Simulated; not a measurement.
# SeO4Zn, r2SCANh: a self-consistent calculation at fixed positions

Program: an electronic-structure code (development build), plane waves with its own PAW datasets. The cell is a known structure type with other elements put in, at an estimated volume. It was generated, and needn't be a real material.

## Input

Lengths are in Å, energies in eV and positions fractional. Keys for the starting density, mixing and convergence are left out.

```yaml
crystal:
  lattice:
    - [0.0, 3.684305, 3.684305]
    - [3.684305, 0.0, 3.684305]
    - [3.684305, 3.684305, 0.0]
  atoms:
    - { symbol: Se, position: [0.0, 0.0, 0.0] }
    - { symbol: O, position: [0.88, 0.88, 0.88] }
    - { symbol: O, position: [0.88, 0.88, 0.36] }
    - { symbol: O, position: [0.36, 0.88, 0.88] }
    - { symbol: O, position: [0.88, 0.36, 0.88] }
    - { symbol: Zn, position: [0.75, 0.75, 0.75] }
kpoints:
  mp_grid: { grid: [3, 3, 3], shift: [0, 0, 0] }
magnetization:
  spin_polarized: false
scf:
  occupations: { method: fermi_dirac }
hamiltonian:
  pseudopotentials: { kind: paw }
  xc: r2scanh
basis:
  ecutwfc: 500
```

## Result

The hybrid ran on the mesh above. Its free energy and density were then corrected to a 4×4×4 mesh, by adding the change that an r2SCAN run showed between the two meshes.

- Free energy: -11067.9609 eV per cell, -1844.6602 eV per atom (its zero depends on the PAW datasets)
- Valence electrons: 52
- k-points at the start of the run: 4
- Spin: not polarised

Electrons near each atom are the smooth valence density's integral over a sphere (radii in Å: Se 1.40, O 0.95, Zn 1.40). The spheres may overlap, only waves up to 11 Å⁻¹ are summed, and the values aren't ionic charges.

| Atom | Electrons |
|---|---|
| Se 1 | 20.37 |
| O 2 | 6.20 |
| O 3 | 6.20 |
| O 4 | 6.20 |
| O 5 | 6.20 |
| Zn 6 | 14.71 |

Long-wave Fourier components of the smooth valence density, as the integral over the cell of the density times exp(-iG·r), in electrons:

| h k l | d, Å | Re | Im |
|---|---|---|---|
| 0 0 1 | 4.254 | 20.6 | 16.5 |
| 0 1 0 | 4.254 | 20.6 | 16.5 |
| 1 0 0 | 4.254 | 20.6 | 16.5 |
| 1 1 1 | 4.254 | 20.6 | -16.5 |
| 0 1 1 | 3.684 | 3.76 | 0.00 |
| 1 0 1 | 3.684 | 3.76 | 0.00 |
| 1 1 0 | 3.684 | 3.76 | 0.00 |
| 0 1 -1 | 2.605 | 17.3 | 0.00 |
| 1 0 -1 | 2.605 | 17.3 | 0.00 |
| 1 1 2 | 2.605 | 17.3 | 0.00 |
| 1 2 1 | 2.605 | 17.3 | 0.00 |
| 1 -1 0 | 2.605 | 17.3 | 0.00 |
| 2 1 1 | 2.605 | 17.3 | 0.00 |
| 0 1 2 | 2.222 | 3.72 | -1.87 |

This state isn't known to be the ground state.
